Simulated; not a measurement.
# Mo2Te2Co2, LDA: a self-consistent calculation at fixed positions

Program: an electronic-structure code (development build), plane waves with its own PAW datasets. The cell matches entry 1521136 of the Crystallography Open Database, at 1.027 times its volume per atom.

## Input

Lengths are in Å, energies in eV and positions fractional. Keys for the starting density, mixing and convergence are left out.

```yaml
crystal:
  lattice:
    - [5.29056, 0.0, 0.0]
    - [0.0, 5.097633, 0.0]
    - [0.0, 0.0, 8.923078]
  atoms:
    - { symbol: Mo, position: [0.0, 0.0, 0.5498] }
    - { symbol: Mo, position: [0.5, 0.5, 0.4502] }
    - { symbol: Te, position: [0.0, 0.0, 0.0127] }
    - { symbol: Te, position: [0.5, 0.5, 0.9873] }
    - { symbol: Co, position: [0.0, 0.5, 0.2725] }
    - { symbol: Co, position: [0.5, 0.0, 0.7275] }
kpoints:
  mp_grid: { grid: [4, 4, 2], shift: [0.0, 0.0, 0.0] }
magnetization:
  spin_polarized: false
scf:
  occupations: { method: fermi_dirac, width: 0.0198 }
  lower_state_search: "off"
hamiltonian:
  pseudopotentials: { kind: paw }
  xc: lda
basis:
  ecutwfc: 420
```

## Result

- Free energy: -33444.2995 eV per cell, -5574.0499 eV per atom (its zero depends on the PAW datasets)
- Energy extrapolated to zero smearing: -33444.2867 eV per cell
- Valence electrons: 94
- k-points at the start of the run: 18
- Spin: not polarised

Electrons near each atom are the smooth valence density's integral over a sphere (radii in Å: Mo 1.40, Te 1.40, Co 1.39). The spheres may overlap, only waves up to 11 Å⁻¹ are summed, and the values aren't ionic charges.

| Atom | Electrons |
|---|---|
| Mo 1 | 11.91 |
| Mo 2 | 11.91 |
| Te 3 | 13.77 |
| Te 4 | 13.77 |
| Co 5 | 15.82 |
| Co 6 | 15.82 |

Long-wave Fourier components of the smooth valence density, as its integral over the cell times exp(-iG·r), in electrons:

| h k l | d, Å | Re | Im |
|---|---|---|---|
| 0 0 1 | 8.923 | 0.47 | 0.00 |
| 1 0 1 | 4.551 | 0.00 | -24.6 |
| 1 0 -1 | 4.551 | 0.00 | 24.6 |
| 0 0 2 | 4.462 | 12.7 | 0.00 |
| 0 1 1 | 4.426 | 0.00 | 33.1 |
| 0 1 -1 | 4.426 | 0.00 | -33.1 |
| 1 1 0 | 3.671 | 12.4 | 0.00 |
| 1 -1 0 | 3.671 | 12.4 | 0.00 |
| 1 0 2 | 3.411 | 0.00 | -5.59 |
| 1 0 -2 | 3.411 | 0.00 | 5.59 |
| 1 1 1 | 3.395 | 8.19 | 0.00 |
| 1 1 -1 | 3.395 | 8.19 | 0.00 |
| 1 -1 1 | 3.395 | 8.19 | 0.00 |
| 1 -1 -1 | 3.395 | 8.19 | 0.00 |

This state isn't known to be the ground state.
